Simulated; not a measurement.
# Ni4SnV2, PBE: a self-consistent calculation at fixed positions

Program: an electronic-structure code (development build), plane waves with its own PAW datasets. The cell is a crystal's, with a point defect. It was generated, and needn't be a real material.

## Input

Lengths are in Å, energies in eV and positions fractional. Keys for the starting density, mixing and convergence are left out.

```yaml
crystal:
  lattice:
    - [-6.102886, 3.11542, 3.175814]
    - [2.948453, 0.003789, 2.966045]
    - [2.992926, 3.039071, -0.040685]
  atoms:
    - { symbol: Ni, position: [0.134335, 0.375445, 0.36764] }
    - { symbol: Ni, position: [0.638831, 0.835309, 0.893045] }
    - { symbol: Ni, position: [0.347836, 0.135126, 0.077721] }
    - { symbol: Ni, position: [0.863957, 0.61367, 0.621047] }
    - { symbol: Sn, position: [0.497286, 0.484306, 0.535881] }
    - { symbol: V, position: [0.242795, 0.715868, 0.746066] }
    - { symbol: V, position: [0.749144, 0.262701, 0.254223] }
kpoints:
  mp_grid: { grid: [3, 5, 5], shift: [0.5, 0.5, 0.0] }
magnetization:
  spin_polarized: false
scf:
  occupations: { method: fermi_dirac }
  lower_state_search: "off"
hamiltonian:
  pseudopotentials: { kind: paw }
  xc: pbe
basis:
  ecutwfc: 420
```

## Result

- Free energy: -35205.7618 eV per cell, -5029.3945 eV per atom (its zero depends on the PAW datasets)
- Energy extrapolated to zero smearing: -35205.6102 eV per cell
- Valence electrons: 112
- k-points at the start of the run: 38
- Spin: not polarised

Electrons near each atom are the smooth valence density's integral over a sphere (radii in Å: Ni 1.38, Sn 1.40, V 1.40). The spheres may overlap, only waves up to 11 Å⁻¹ are summed, and the values aren't ionic charges.

| Atom | Electrons |
|---|---|
| Ni 1 | 17.49 |
| Ni 2 | 17.74 |
| Ni 3 | 17.73 |
| Ni 4 | 17.47 |
| Sn 5 | 12.57 |
| V 6 | 12.08 |
| V 7 | 12.05 |

Long-wave Fourier components of the smooth valence density, as its integral over the cell times exp(-iG·r), in electrons:

| h k l | d, Å | Re | Im |
|---|---|---|---|
| 1 0 0 | 7.161 | -10.2 | -0.95 |
| 0 0 1 | 3.666 | -5.64 | 3.69 |
| 0 1 0 | 3.601 | -16.3 | -0.23 |
| 1 -1 -1 | 3.589 | -5.62 | -3.29 |
| 2 0 0 | 3.580 | -20.4 | -1.29 |
| 1 0 -1 | 3.518 | -9.42 | 1.79 |
| 0 1 1 | 3.454 | -6.60 | -2.02 |
| 1 -1 0 | 3.449 | 0.10 | -0.43 |
| 1 0 1 | 3.057 | -28.2 | -5.92 |
| 1 1 0 | 3.026 | -29.6 | -2.27 |
| 2 -1 -1 | 3.009 | -29.1 | 5.38 |
| 2 0 -1 | 2.815 | -6.11 | -2.34 |
| 1 1 1 | 2.784 | -11.3 | -2.77 |
| 2 -1 0 | 2.773 | -10.1 | 0.21 |

This state isn't known to be the ground state.
